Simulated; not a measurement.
# Al2HgS4, r2SCAN: a self-consistent calculation at fixed positions

Program: an electronic-structure code (development build), plane waves with its own PAW datasets. The cell matches entry 1537365 of the Crystallography Open Database, at 1.036 times its volume per atom.

## Input

Lengths are in Å, energies in eV and positions fractional. Keys for the starting density, mixing and convergence are left out.

```yaml
crystal:
  lattice:
    - [0.0, 5.55218, 0.0]
    - [5.55218, 0.0, 0.0]
    - [2.77609, 2.77609, -5.189993]
  atoms:
    - { symbol: Al, position: [0.5, 0.5, 0.0] }
    - { symbol: Hg, position: [0.0, 0.0, 0.0] }
    - { symbol: Al, position: [0.75, 0.25, 0.5] }
    - { symbol: S, position: [0.397, 0.417, 0.726] }
    - { symbol: S, position: [0.583, 0.123, 0.274] }
    - { symbol: S, position: [0.877, 0.857, 0.726] }
    - { symbol: S, position: [0.143, 0.603, 0.274] }
kpoints:
  mp_grid: { grid: [4, 4, 4], shift: [0.0, 0.0, 0.5] }
magnetization:
  spin_polarized: false
scf:
  occupations: { method: fermi_dirac }
  lower_state_search: "off"
hamiltonian:
  pseudopotentials: { kind: paw }
  xc: r2scan
basis:
  ecutwfc: 500
```

## Result

- Free energy: -18538.5690 eV per cell, -2648.3670 eV per atom (its zero depends on the PAW datasets)
- Energy extrapolated to zero smearing: -18538.5690 eV per cell
- Valence electrons: 50
- k-points at the start of the run: 12
- Spin: not polarised

Electrons near each atom are the smooth valence density's integral over a sphere (radii in Å: Al 1.40, Hg 1.40, S 1.32). The spheres may overlap, only waves up to 11 Å⁻¹ are summed, and the values aren't ionic charges.

| Atom | Electrons |
|---|---|
| Al 1 | 2.33 |
| Hg 2 | 18.59 |
| Al 3 | 2.13 |
| S 4 | 5.40 |
| S 5 | 5.40 |
| S 6 | 5.40 |
| S 7 | 5.40 |

Long-wave Fourier components of the smooth valence density, as its integral over the cell times exp(-iG·r), in electrons:

| h k l | d, Å | Re | Im |
|---|---|---|---|
| 0 0 1 | 5.190 | 14.0 | 0.00 |
| 0 1 0 | 4.896 | 13.5 | -0.57 |
| 0 1 1 | 4.896 | 13.5 | 0.57 |
| 1 0 0 | 4.896 | 13.5 | 0.57 |
| 1 0 1 | 4.896 | 13.5 | -0.57 |
| 1 1 1 | 3.926 | 15.0 | 0.00 |
| 1 -1 0 | 3.926 | 15.0 | 0.00 |
| 1 1 0 | 3.131 | 13.9 | 11.1 |
| 1 1 2 | 3.131 | 13.9 | -11.1 |
| 1 -1 1 | 3.131 | 13.9 | 11.1 |
| 1 -1 -1 | 3.131 | 13.9 | -11.1 |
| 0 1 2 | 2.937 | 13.0 | -0.58 |
| 0 1 -1 | 2.937 | 13.0 | 0.58 |
| 1 0 2 | 2.937 | 13.0 | 0.58 |

This state isn't known to be the ground state.
